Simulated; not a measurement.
# Sr2SbMnO6, PBE +U: a self-consistent calculation at fixed positions

Program: an electronic-structure code (development build), plane waves with its own PAW datasets. The cell is strained, with displaced atoms. It was generated, and needn't be a real material.

## Input

Lengths are in Å, energies in eV and positions fractional. Keys for the starting density, mixing and convergence are left out.

```yaml
crystal:
  lattice:
    - [0.023651, 5.483657, -0.068513]
    - [5.529269, 0.023651, -0.007803]
    - [2.782136, 2.803489, -4.021571]
  atoms:
    - { symbol: Sr, position: [0.261268, 0.745669, 0.48329] }
    - { symbol: Sr, position: [0.771247, 0.26609, 0.479548] }
    - { symbol: Sb, position: [0.012808, 0.99386, 0.001403] }
    - { symbol: Mn, position: [0.515898, 0.500773, 0.992901], spin: 4.5 }
    - { symbol: O, position: [0.764569, 0.736543, 0.484752] }
    - { symbol: O, position: [0.21526, 0.218452, 0.545125] }
    - { symbol: O, position: [0.246625, 0.247538, 0.984629] }
    - { symbol: O, position: [0.26505, 0.777557, 0.968723] }
    - { symbol: O, position: [0.784329, 0.793748, 0.94931] }
    - { symbol: O, position: [0.788544, 0.264837, 0.957069] }
kpoints:
  mp_grid: { grid: [4, 4, 5], shift: [0.5, 0.0, 0.0] }
magnetization:
  spin_polarized: true
scf:
  occupations: { method: cold, width: 0.0139 }
hamiltonian:
  pseudopotentials: { kind: paw }
  xc: pbe
  hubbard:
    sites: [{ species: Mn, l: d, u_eff: 3.12 }]
    projectors: all-electron-ortho-atomic
basis:
  ecutwfc: 420
```

## Result

- Free energy: -20879.4513 eV per cell, -2087.9451 eV per atom (its zero depends on the PAW datasets)
- Energy extrapolated to zero smearing: -20879.4513 eV per cell
- Valence electrons: 86
- k-points at the start of the run: 40
- Spin: collinear
- Total spin moment of the cell: about 4.0 μB

Electrons near each atom are the smooth valence density's integral over a sphere (radii in Å: Sr 1.40, Sb 1.40, Mn 1.40, O 0.95). The spheres may overlap, only waves up to 11 Å⁻¹ are summed, and the values aren't ionic charges. The spin moments are the program's own, from other spheres that don't overlap.

| Atom | Electrons | Spin moment, μB |
|---|---|---|
| Sr 1 | 8.06 | 0.00 |
| Sr 2 | 8.07 | 0.00 |
| Sb 3 | 15.12 | 0.01 |
| Mn 4 | 14.60 | 3.50 |
| O 5 | 5.79 | 0.02 |
| O 6 | 5.83 | -0.02 |
| O 7 | 5.83 | -0.01 |
| O 8 | 5.85 | -0.01 |
| O 9 | 5.79 | -0.03 |
| O 10 | 5.78 | -0.03 |

Eigenvalues of the Hubbard occupation matrices (spin up; spin down):

- Mn 4 3d: 0.63 0.92 1.00 1.00 1.00; 0.07 0.07 0.08 0.15 0.19

Long-wave Fourier components of the smooth valence density, as the integral over the cell of the density times exp(-iG·r), in electrons:

| h k l | d, Å | Re | Im |
|---|---|---|---|
| 1 0 1 | 4.569 | -0.46 | -0.29 |
| 0 1 1 | 4.548 | 2.32 | 0.10 |
| 0 1 0 | 4.536 | 0.69 | 0.33 |
| 1 0 0 | 4.464 | 3.11 | 0.11 |
| 0 0 1 | 3.982 | 20.0 | 4.50 |
| 1 1 1 | 3.910 | 20.3 | -0.33 |
| 1 -1 0 | 3.877 | 20.1 | -1.66 |
| 1 1 2 | 2.818 | 18.0 | -0.23 |
| 1 -1 1 | 2.800 | 17.8 | 0.67 |
| 0 2 1 | 2.765 | 17.6 | 3.60 |
| 1 1 0 | 2.763 | 17.9 | -4.91 |
| 1 -1 -1 | 2.756 | 17.9 | -3.11 |
| 2 0 1 | 2.741 | 17.3 | -2.58 |
| 1 0 2 | 2.413 | -3.99 | -0.67 |

This state isn't known to be the ground state.
